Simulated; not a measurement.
# Sr7F16, PBE: a self-consistent calculation at fixed positions

Program: an electronic-structure code (development build), plane waves with its own PAW datasets. The cell is a crystal's, with a point defect. It was generated, and needn't be a real material.

## Input

Lengths are in Å, energies in eV and positions fractional. Keys for the starting density, mixing and convergence are left out.

```yaml
crystal:
  lattice:
    - [0.0, 5.84272138, 5.84272138]
    - [5.84272138, 0.0, 5.84272138]
    - [5.84272138, 5.84272138, 0.0]
  atoms:
    - { symbol: Sr, position: [0.0, 0.0, 0.5] }
    - { symbol: Sr, position: [0.0, 0.5, 0.0] }
    - { symbol: Sr, position: [0.0, 0.5, 0.5] }
    - { symbol: Sr, position: [0.5, 0.0, 0.0] }
    - { symbol: Sr, position: [0.5, 0.0, 0.5] }
    - { symbol: Sr, position: [0.5, 0.5, 0.0] }
    - { symbol: Sr, position: [0.5, 0.5, 0.5] }
    - { symbol: F, position: [0.125, 0.125, 0.125], spin: 0.25 }
    - { symbol: F, position: [0.125, 0.125, 0.625], spin: 0.25 }
    - { symbol: F, position: [0.125, 0.625, 0.125], spin: 0.25 }
    - { symbol: F, position: [0.125, 0.625, 0.625] }
    - { symbol: F, position: [0.625, 0.125, 0.125], spin: 0.25 }
    - { symbol: F, position: [0.625, 0.125, 0.625] }
    - { symbol: F, position: [0.625, 0.625, 0.125] }
    - { symbol: F, position: [0.625, 0.625, 0.625] }
    - { symbol: F, position: [0.375, 0.375, 0.375] }
    - { symbol: F, position: [0.375, 0.375, 0.875] }
    - { symbol: F, position: [0.375, 0.875, 0.375] }
    - { symbol: F, position: [0.375, 0.875, 0.875], spin: 0.25 }
    - { symbol: F, position: [0.875, 0.375, 0.375] }
    - { symbol: F, position: [0.875, 0.375, 0.875], spin: 0.25 }
    - { symbol: F, position: [0.875, 0.875, 0.375], spin: 0.25 }
    - { symbol: F, position: [0.875, 0.875, 0.875], spin: 0.25 }
kpoints:
  mp_grid: { grid: [3, 3, 3], shift: [0.0, 0.0, 0.0] }
magnetization:
  spin_polarized: true
scf:
  occupations: { method: gaussian, width: 0.0103 }
hamiltonian:
  pseudopotentials: { kind: paw }
  xc: pbe
basis:
  ecutwfc: 420
```

## Result

- Free energy: -37779.4740 eV per cell, -1642.5858 eV per atom (its zero depends on the PAW datasets)
- Energy extrapolated to zero smearing: -37779.4729 eV per cell
- Valence electrons: 182
- k-points at the start of the run: 4
- Spin: collinear
- Total spin moment of the cell: about 2.0 μB

Electrons near each atom are the smooth valence density's integral over a sphere (radii in Å: Sr 1.40, F 0.96). The spheres may overlap, only waves up to 11 Å⁻¹ are summed, and the values aren't ionic charges. The spin moments are the program's own, from other spheres that don't overlap.

| Atom | Electrons | Spin moment, μB |
|---|---|---|
| Sr 1 | 8.04 | 0.00 |
| Sr 2 | 8.04 | 0.00 |
| Sr 3 | 8.04 | 0.00 |
| Sr 4 | 8.04 | 0.00 |
| Sr 5 | 8.04 | 0.00 |
| Sr 6 | 8.04 | 0.00 |
| Sr 7 | 8.04 | 0.00 |
| F 8 | 6.61 | 0.23 |
| F 9 | 6.61 | 0.23 |
| F 10 | 6.61 | 0.23 |
| F 11 | 6.71 | 0.03 |
| F 12 | 6.61 | 0.23 |
| F 13 | 6.71 | 0.03 |
| F 14 | 6.71 | 0.03 |
| F 15 | 6.71 | 0.03 |
| F 16 | 6.71 | 0.03 |
| F 17 | 6.71 | 0.03 |
| F 18 | 6.71 | 0.03 |
| F 19 | 6.61 | 0.23 |
| F 20 | 6.71 | 0.03 |
| F 21 | 6.61 | 0.23 |
| F 22 | 6.61 | 0.23 |
| F 23 | 6.61 | 0.23 |

Long-wave Fourier components of the smooth valence density, as its integral over the cell times exp(-iG·r), in electrons:

| h k l | d, Å | Re | Im |
|---|---|---|---|
| 0 0 1 | 6.747 | -8.06 | 0.00 |
| 0 1 0 | 6.747 | -8.06 | 0.00 |
| 1 0 0 | 6.747 | -8.06 | 0.00 |
| 1 1 1 | 6.747 | -8.06 | 0.00 |
| 0 1 1 | 5.843 | -7.53 | 0.00 |
| 1 0 1 | 5.843 | -7.53 | 0.00 |
| 1 1 0 | 5.843 | -7.53 | 0.00 |
| 0 1 -1 | 4.131 | -6.27 | 0.00 |
| 1 0 -1 | 4.131 | -6.27 | 0.00 |
| 1 1 2 | 4.131 | -6.27 | 0.00 |
| 1 2 1 | 4.131 | -6.27 | 0.00 |
| 1 -1 0 | 4.131 | -6.27 | 0.00 |
| 2 1 1 | 4.131 | -6.27 | 0.00 |
| 0 1 2 | 3.523 | -5.35 | 0.00 |

This state isn't known to be the ground state.
